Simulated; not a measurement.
# Fe4Si4O12, PBE +U: a self-consistent calculation at fixed positions

Program: an electronic-structure code (development build), plane waves with its own PAW datasets. The cell matches entry 1550517 of the Crystallography Open Database, at 0.963 times its volume per atom.

## Input

Lengths are in Å, energies in eV and positions fractional. Keys for the starting density, mixing and convergence are left out.

```yaml
crystal:
  lattice:
    - [9.9575124, 0.0, 0.0]
    - [0.0, 5.41036034, 0.0]
    - [0.0, 0.0, -2.46419296]
  atoms:
    - { symbol: Fe, position: [0.25, 0.25, 0.0], spin: 4.0 }
    - { symbol: Fe, position: [0.75, 0.75, 0.0], spin: 4.0 }
    - { symbol: Fe, position: [0.25, 0.75, 0.0], spin: -4.0 }
    - { symbol: Fe, position: [0.75, 0.25, 0.0], spin: -4.0 }
    - { symbol: Si, position: [0.0, 0.0, 0.0] }
    - { symbol: Si, position: [0.5, 0.5, 0.0] }
    - { symbol: Si, position: [0.0, 0.5, 0.5] }
    - { symbol: Si, position: [0.5, 0.0, 0.5] }
    - { symbol: O, position: [0.0, 0.702, 0.0] }
    - { symbol: O, position: [0.5, 0.202, 0.0] }
    - { symbol: O, position: [0.0, 0.298, 0.0] }
    - { symbol: O, position: [0.5, 0.798, 0.0] }
    - { symbol: O, position: [0.336, 0.0, 0.5] }
    - { symbol: O, position: [0.836, 0.5, 0.5] }
    - { symbol: O, position: [0.164, 0.5, 0.5] }
    - { symbol: O, position: [0.664, 0.0, 0.5] }
    - { symbol: O, position: [0.115, 0.0, 0.5] }
    - { symbol: O, position: [0.615, 0.5, 0.5] }
    - { symbol: O, position: [0.385, 0.5, 0.5] }
    - { symbol: O, position: [0.885, 0.0, 0.5] }
kpoints:
  mp_grid: { grid: [2, 4, 7], shift: [0.0, 0.0, 0.5] }
magnetization:
  spin_polarized: true
scf:
  occupations: { method: cold, width: 0.0103 }
hamiltonian:
  pseudopotentials: { kind: paw }
  xc: pbe
  hubbard: { projectors: atomic, sites: [{ species: Fe, l: d, u_eff: 5.32 }] }
basis:
  ecutwfc: 420
```

## Result

- Free energy: -27259.7722 eV per cell, -1362.9886 eV per atom (its zero depends on the PAW datasets)
- Energy extrapolated to zero smearing: -27259.7722 eV per cell
- Valence electrons: 152
- k-points at the start of the run: 24
- Spin: collinear
- Total spin moment of the cell: about 0.0 μB

Electrons near each atom are the smooth valence density's integral over a sphere (radii in Å: Fe 1.40, Si 1.40, O 0.95). The spheres may overlap, only waves up to 11 Å⁻¹ are summed, and the values aren't ionic charges. The spin moments are the program's own, from other spheres that don't overlap.

| Atom | Electrons | Spin moment, μB |
|---|---|---|
| Fe 1 | 16.12 | 3.34 |
| Fe 2 | 16.12 | 3.34 |
| Fe 3 | 16.12 | -3.34 |
| Fe 4 | 16.12 | -3.34 |
| Si 5 | 9.34 | 0.00 |
| Si 6 | 9.34 | 0.00 |
| Si 7 | 9.66 | 0.00 |
| Si 8 | 9.66 | 0.00 |
| O 9 | 6.31 | 0.00 |
| O 10 | 6.31 | 0.00 |
| O 11 | 6.31 | 0.00 |
| O 12 | 6.31 | 0.00 |
| O 13 | 6.09 | 0.00 |
| O 14 | 6.09 | 0.00 |
| O 15 | 6.09 | 0.00 |
| O 16 | 6.09 | 0.00 |
| O 17 | 6.11 | 0.00 |
| O 18 | 6.11 | 0.00 |
| O 19 | 6.11 | 0.00 |
| O 20 | 6.11 | 0.00 |

Long-wave Fourier components of the smooth valence density, as the integral over the cell of the density times exp(-iG·r), in electrons:

| h k l | d, Å | Re | Im |
|---|---|---|---|
| 2 0 0 | 4.979 | -31.7 | 0.00 |
| 1 1 0 | 4.754 | -1.36 | 0.00 |
| 1 -1 0 | 4.754 | -1.36 | 0.00 |
| 3 1 0 | 2.829 | 2.56 | 0.00 |
| 3 -1 0 | 2.829 | 2.56 | 0.00 |
| 0 2 0 | 2.705 | -19.7 | 0.00 |
| 4 0 0 | 2.489 | 34.7 | 0.00 |
| 0 0 1 | 2.464 | 24.2 | 0.00 |
| 2 2 0 | 2.377 | 23.3 | 0.00 |
| 2 -2 0 | 2.377 | 23.3 | 0.00 |
| 2 0 1 | 2.208 | -17.8 | 0.00 |
| 2 0 -1 | 2.208 | -17.8 | 0.00 |
| 1 1 1 | 2.188 | -6.37 | 0.00 |
| 1 1 -1 | 2.188 | -6.37 | 0.00 |

This state isn't known to be the ground state.
